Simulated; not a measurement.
# La2In2Pd4, PBE with spin-orbit coupling: a self-consistent calculation at fixed positions

Program: an electronic-structure code (development build), plane waves with its own PAW datasets. The cell is strained, with displaced atoms. It was generated, and needn't be a real material.

## Input

Lengths are in Å, energies in eV and positions fractional. Keys for the starting density, mixing and convergence are left out.

```yaml
crystal:
  lattice:
    - [2.316974, 4.098347, -0.001859]
    - [-2.31822, 4.099067, 0.012568]
    - [-0.029056, 0.012452, 9.388458]
  atoms:
    - { symbol: La, position: [0.298248, 0.36076, 0.247547] }
    - { symbol: La, position: [0.695273, 0.662411, 0.745887] }
    - { symbol: In, position: [0.009699, 0.964497, 0.988267] }
    - { symbol: In, position: [0.986848, 0.019806, 0.499227] }
    - { symbol: Pd, position: [0.320795, 0.34826, 0.563186] }
    - { symbol: Pd, position: [0.676975, 0.673549, 0.068935] }
    - { symbol: Pd, position: [0.347782, 0.322725, 0.925809] }
    - { symbol: Pd, position: [0.676894, 0.651556, 0.416414] }
kpoints:
  mp_grid: { grid: [5, 5, 2], shift: [0.5, 0.0, 0.0] }
magnetization:
  noncollinear: true
  spin_orbit: true
scf:
  occupations: { method: gaussian, width: 0.0628 }
hamiltonian:
  pseudopotentials: { kind: paw_fr }
  xc: pbe
basis:
  ecutwfc: 420
```

## Result

- Free energy: -51616.0042 eV per cell, -6452.0005 eV per atom (its zero depends on the PAW datasets)
- Energy extrapolated to zero smearing: -51616.0004 eV per cell
- Valence electrons: 120
- k-points at the start of the run: 26
- Spin: spinor wavefunctions, with every site's spin moment under 0.01 μB

Electrons near each atom are the smooth valence density's integral over a sphere (radii in Å: La 1.40, In 1.40, Pd 1.40). The spheres may overlap, only waves up to 11 Å⁻¹ are summed, and the values aren't ionic charges.

| Atom | Electrons |
|---|---|
| La 1 | 8.22 |
| La 2 | 8.20 |
| In 3 | 11.60 |
| In 4 | 11.59 |
| Pd 5 | 17.32 |
| Pd 6 | 17.31 |
| Pd 7 | 17.33 |
| Pd 8 | 17.31 |

Long-wave Fourier components of the smooth valence density, as the integral over the cell of the density times exp(-iG·r), in electrons:

| h k l | d, Å | Re | Im |
|---|---|---|---|
| 0 0 1 | 9.388 | 0.10 | -0.63 |
| 0 0 2 | 4.694 | 42.8 | 3.95 |
| 1 1 0 | 4.099 | -17.2 | 2.42 |
| 0 1 0 | 4.035 | -17.6 | 1.26 |
| 1 0 0 | 4.034 | -11.8 | 1.15 |
| 1 1 1 | 3.760 | -13.2 | 3.38 |
| 1 1 -1 | 3.753 | 10.2 | 0.85 |
| 0 1 1 | 3.716 | 14.1 | 5.66 |
| 1 0 -1 | 3.712 | -12.3 | 0.24 |
| 1 0 1 | 3.701 | 8.67 | 0.58 |
| 0 1 -1 | 3.698 | -8.40 | 1.48 |
| 0 0 3 | 3.129 | 0.84 | 1.03 |
| 1 1 2 | 3.091 | 5.91 | 4.19 |
| 1 1 -2 | 3.083 | 4.75 | 1.29 |

This state isn't known to be the ground state.
